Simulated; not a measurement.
# Ru2SiF6, PBEsol: a self-consistent calculation at fixed positions

Program: an electronic-structure code (development build), plane waves with its own PAW datasets. The cell is a known structure type with other elements put in, at an estimated volume. It was generated, and needn't be a real material.

## Input

Lengths are in Å, energies in eV and positions fractional. Keys for the starting density, mixing and convergence are left out.

```yaml
crystal:
  lattice:
    - [0.0, 3.555526, 3.555526]
    - [3.555526, 0.0, 3.555526]
    - [3.555526, 3.555526, 0.0]
  atoms:
    - { symbol: Ru, position: [0.25, 0.25, 0.25] }
    - { symbol: Ru, position: [0.75, 0.75, 0.75] }
    - { symbol: Si, position: [0.0, 0.0, 0.0] }
    - { symbol: F, position: [0.7934, 0.2066, 0.2066] }
    - { symbol: F, position: [0.2066, 0.7934, 0.2066] }
    - { symbol: F, position: [0.2066, 0.7934, 0.7934] }
    - { symbol: F, position: [0.7934, 0.2066, 0.7934] }
    - { symbol: F, position: [0.2066, 0.2066, 0.7934] }
    - { symbol: F, position: [0.7934, 0.7934, 0.2066] }
kpoints:
  mp_grid: { grid: [5, 5, 5], shift: [0.0, 0.0, 0.0] }
magnetization:
  spin_polarized: false
scf:
  occupations: { method: fermi_dirac, width: 0.0372 }
  lower_state_search: "off"
hamiltonian:
  pseudopotentials: { kind: paw }
  xc: pbesol
basis:
  ecutwfc: 420
```

## Result

- Free energy: -17041.6461 eV per cell, -1893.5162 eV per atom (its zero depends on the PAW datasets)
- Energy extrapolated to zero smearing: -17041.6043 eV per cell
- Valence electrons: 78
- k-points at the start of the run: 10
- Spin: not polarised

Electrons near each atom are the smooth valence density's integral over a sphere (radii in Å: Ru 1.40, Si 1.40, F 0.96). The spheres may overlap, only waves up to 11 Å⁻¹ are summed, and the values aren't ionic charges.

| Atom | Electrons |
|---|---|
| Ru 1 | 14.66 |
| Ru 2 | 14.66 |
| Si 3 | 16.37 |
| F 4 | 6.97 |
| F 5 | 6.97 |
| F 6 | 6.97 |
| F 7 | 6.97 |
| F 8 | 6.97 |
| F 9 | 6.97 |

Long-wave Fourier components of the smooth valence density, as its integral over the cell times exp(-iG·r), in electrons:

| h k l | d, Å | Re | Im |
|---|---|---|---|
| 0 0 1 | 4.106 | 11.7 | 0.00 |
| 0 1 0 | 4.106 | 11.7 | 0.00 |
| 1 0 0 | 4.106 | 11.7 | 0.00 |
| 1 1 1 | 4.106 | 11.7 | 0.00 |
| 0 1 1 | 3.555 | -7.18 | 0.00 |
| 1 0 1 | 3.555 | -7.18 | 0.00 |
| 1 1 0 | 3.555 | -7.18 | 0.00 |
| 0 1 -1 | 2.514 | 9.93 | 0.00 |
| 1 0 -1 | 2.514 | 9.93 | 0.00 |
| 1 1 2 | 2.514 | 9.93 | 0.00 |
| 1 2 1 | 2.514 | 9.93 | 0.00 |
| 1 -1 0 | 2.514 | 9.93 | 0.00 |
| 2 1 1 | 2.514 | 9.93 | 0.00 |
| 0 1 2 | 2.144 | -1.38 | 0.00 |

This state isn't known to be the ground state.
